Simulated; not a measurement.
# SrCaCu2O4, LDA: a self-consistent calculation at fixed positions

Program: an electronic-structure code (development build), plane waves with its own PAW datasets. The cell is a crystal's, with a point defect. It was generated, and needn't be a real material.

## Input

Lengths are in Å, energies in eV and positions fractional. Keys for the starting density, mixing and convergence are left out.

```yaml
crystal:
  lattice:
    - [3.695069, -0.046294, -0.05352]
    - [1.953536, -7.965929, 0.028672]
    - [0.058865, 0.026626, -3.81115]
  atoms:
    - { symbol: Sr, position: [0.32659, 0.343621, 0.70211] }
    - { symbol: Ca, position: [0.679114, 0.647258, 0.243255] }
    - { symbol: Cu, position: [0.092363, 0.855934, 0.728615], spin: 1, spin_axis: [0.01544, 0.00699, -0.99986] }
    - { symbol: Cu, position: [0.935673, 0.136626, 0.281126], spin: -1, spin_axis: [0.01544, 0.00699, -0.99986] }
    - { symbol: O, position: [0.90187, 0.128119, 0.743149] }
    - { symbol: O, position: [0.102341, 0.889245, 0.260214] }
    - { symbol: O, position: [0.168232, 0.642991, 0.738317] }
    - { symbol: O, position: [0.808635, 0.362526, 0.204683] }
kpoints:
  mp_grid: { grid: [5, 3, 5], shift: [0.0, 0.5, 0.5] }
magnetization:
  noncollinear: true
  spin_orbit: false
scf:
  occupations: { method: fermi_dirac }
hamiltonian:
  pseudopotentials: { kind: paw }
  xc: lda
total_charge: 2
basis:
  ecutwfc: 420
```

## Result

- Free energy: -20568.5322 eV per cell, -2571.0665 eV per atom (its zero depends on the PAW datasets)
- Energy extrapolated to zero smearing: -20568.4383 eV per cell
- Valence electrons: 80
- k-points at the start of the run: 38
- Spin: spinor wavefunctions, with every site's spin moment under 0.01 μB

Electrons near each atom are the smooth valence density's integral over a sphere (radii in Å: Sr 1.40, Ca 1.40, Cu 1.40, O 0.95). The spheres may overlap, only waves up to 11 Å⁻¹ are summed, and the values aren't ionic charges.

| Atom | Electrons |
|---|---|
| Sr 1 | 8.07 |
| Ca 2 | 8.36 |
| Cu 3 | 19.38 |
| Cu 4 | 19.34 |
| O 5 | 5.54 |
| O 6 | 5.51 |
| O 7 | 5.58 |
| O 8 | 5.53 |

Long-wave Fourier components of the smooth valence density, as its integral over the cell times exp(-iG·r), in electrons:

| h k l | d, Å | Re | Im |
|---|---|---|---|
| 0 1 0 | 7.940 | 13.8 | 0.07 |
| 0 2 0 | 3.970 | -11.6 | -1.16 |
| 0 0 1 | 3.810 | -6.15 | -0.61 |
| 1 1 0 | 3.618 | 36.6 | -3.00 |
| 1 0 0 | 3.576 | 33.6 | -1.37 |
| 0 1 -1 | 3.454 | 11.1 | 0.74 |
| 0 1 1 | 3.415 | -18.0 | 0.94 |
| 1 2 0 | 3.067 | 15.8 | -0.86 |
| 1 -1 0 | 2.992 | 8.65 | -1.91 |
| 0 2 -1 | 2.769 | 20.2 | 3.51 |
| 0 2 1 | 2.729 | -17.8 | -1.70 |
| 1 1 1 | 2.659 | -27.8 | -1.02 |
| 1 0 1 | 2.651 | 19.3 | 2.65 |
| 0 3 0 | 2.647 | -12.9 | -0.19 |

This state isn't known to be the ground state.
